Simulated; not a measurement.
# CuP, a composed functional: a self-consistent calculation at fixed positions

Program: an electronic-structure code (development build), plane waves with its own PAW datasets. The cell is a known structure type with other elements put in, at an estimated volume. It was generated, and needn't be a real material.

## Input

Lengths are in Å, energies in eV and positions fractional. Keys for the starting density, mixing and convergence are left out.

```yaml
crystal:
  lattice:
    - [0.0, 2.309372, 2.309372]
    - [2.309372, 0.0, 2.309372]
    - [2.309372, 2.309372, 0.0]
  atoms:
    - { symbol: Cu, position: [0.0, 0.0, 0.0] }
    - { symbol: P, position: [0.25, 0.25, 0.25] }
kpoints:
  mp_grid: { grid: [7, 7, 7], shift: [0.0, 0.0, 0.0] }
magnetization:
  spin_polarized: false
scf:
  occupations: { method: fermi_dirac }
  lower_state_search: "off"
hamiltonian:
  pseudopotentials: { kind: paw }
  xc: { exchange: r2scan, correlation: pbe }
basis:
  ecutwfc: 500
```

## Result

- Free energy: -7387.7483 eV per cell, -3693.8742 eV per atom (its zero depends on the PAW datasets)
- Energy extrapolated to zero smearing: -7387.7242 eV per cell
- Valence electrons: 24
- k-points at the start of the run: 20
- Spin: not polarised

Electrons near each atom are the smooth valence density's integral over a sphere (radii in Å: Cu 1.40, P 1.39). The spheres may overlap, only waves up to 11 Å⁻¹ are summed, and the values aren't ionic charges.

| Atom | Electrons |
|---|---|
| Cu 1 | 20.07 |
| P 2 | 6.09 |

Long-wave Fourier components of the smooth valence density, as its integral over the cell times exp(-iG·r), in electrons:

| h k l | d, Å | Re | Im |
|---|---|---|---|
| 0 0 1 | 2.667 | 13.7 | -1.33 |
| 0 1 0 | 2.667 | 13.7 | -1.33 |
| 1 0 0 | 2.667 | 13.7 | -1.33 |
| 1 1 1 | 2.667 | 13.7 | 1.33 |
| 0 1 1 | 2.309 | 11.7 | 0.00 |
| 1 0 1 | 2.309 | 11.7 | 0.00 |
| 1 1 0 | 2.309 | 11.7 | 0.00 |
| 0 1 -1 | 1.633 | 9.26 | 0.00 |
| 1 0 -1 | 1.633 | 9.26 | 0.00 |
| 1 1 2 | 1.633 | 9.26 | 0.00 |
| 1 -1 0 | 1.633 | 9.26 | 0.00 |
| 1 2 1 | 1.633 | 9.26 | 0.00 |
| 2 1 1 | 1.633 | 9.26 | 0.00 |
| 0 1 2 | 1.393 | 7.71 | -0.27 |

This state isn't known to be the ground state.
